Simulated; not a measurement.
# CsF5Bi, PBE: a self-consistent calculation at fixed positions

Program: an electronic-structure code (development build), plane waves with its own PAW datasets. The cell is a crystal's, with a point defect. It was generated, and needn't be a real material.

## Input

Lengths are in Å, energies in eV and positions fractional. Keys for the starting density, mixing and convergence are left out.

```yaml
crystal:
  lattice:
    - [4.030733, 2.23987, 2.727955]
    - [-4.144327, 2.365584, 2.786916]
    - [0.052075, -4.627204, 2.77548]
  atoms:
    - { symbol: Cs, position: [0.42881, 0.4956, 0.478097] }
    - { symbol: F, position: [0.701103, 0.812492, 0.131105] }
    - { symbol: F, position: [0.080533, 0.737153, 0.794452] }
    - { symbol: F, position: [0.28881, 0.212462, 0.951322] }
    - { symbol: F, position: [0.930941, 0.310389, 0.185989] }
    - { symbol: F, position: [0.240571, 0.960075, 0.23467] }
    - { symbol: Bi, position: [0.959238, 0.012976, 0.999137] }
kpoints:
  mp_grid: { grid: [4, 4, 4], shift: [0.0, 0.5, 0.5] }
magnetization:
  spin_polarized: false
scf:
  occupations: { method: fermi_dirac }
  lower_state_search: "off"
hamiltonian:
  pseudopotentials: { kind: paw }
  xc: pbe
basis:
  ecutwfc: 420
```

## Result

- Free energy: -22108.6289 eV per cell, -3158.3756 eV per atom (its zero depends on the PAW datasets)
- Energy extrapolated to zero smearing: -22108.5677 eV per cell
- Valence electrons: 59
- k-points at the start of the run: 32
- Spin: not polarised

Electrons near each atom are the smooth valence density's integral over a sphere (radii in Å: Cs 1.40, F 0.96, Bi 1.40). The spheres may overlap, only waves up to 11 Å⁻¹ are summed, and the values aren't ionic charges.

| Atom | Electrons |
|---|---|
| Cs 1 | 6.68 |
| F 2 | 6.75 |
| F 3 | 6.71 |
| F 4 | 6.72 |
| F 5 | 6.79 |
| F 6 | 6.76 |
| Bi 7 | 13.69 |

Long-wave Fourier components of the smooth valence density, as its integral over the cell times exp(-iG·r), in electrons:

| h k l | d, Å | Re | Im |
|---|---|---|---|
| 0 1 0 | 5.435 | 12.9 | 0.68 |
| 0 0 1 | 5.330 | 21.3 | -9.86 |
| 1 0 0 | 5.284 | 14.1 | -6.94 |
| 1 -1 0 | 4.086 | 14.9 | -0.70 |
| 0 1 -1 | 4.075 | 20.9 | 1.94 |
| 1 0 -1 | 3.968 | 9.67 | 1.09 |
| 0 1 1 | 3.583 | 12.0 | -7.64 |
| 1 0 1 | 3.569 | 18.2 | 3.19 |
| 1 1 0 | 3.548 | 5.18 | -2.19 |
| 1 -1 1 | 3.266 | 16.2 | 1.03 |
| 1 -1 -1 | 3.220 | 3.68 | 1.25 |
| 1 1 -1 | 3.190 | 11.8 | -3.31 |
| 1 1 1 | 2.763 | -16.8 | 1.50 |
| 0 2 0 | 2.718 | -3.27 | 5.54 |

This state isn't known to be the ground state.
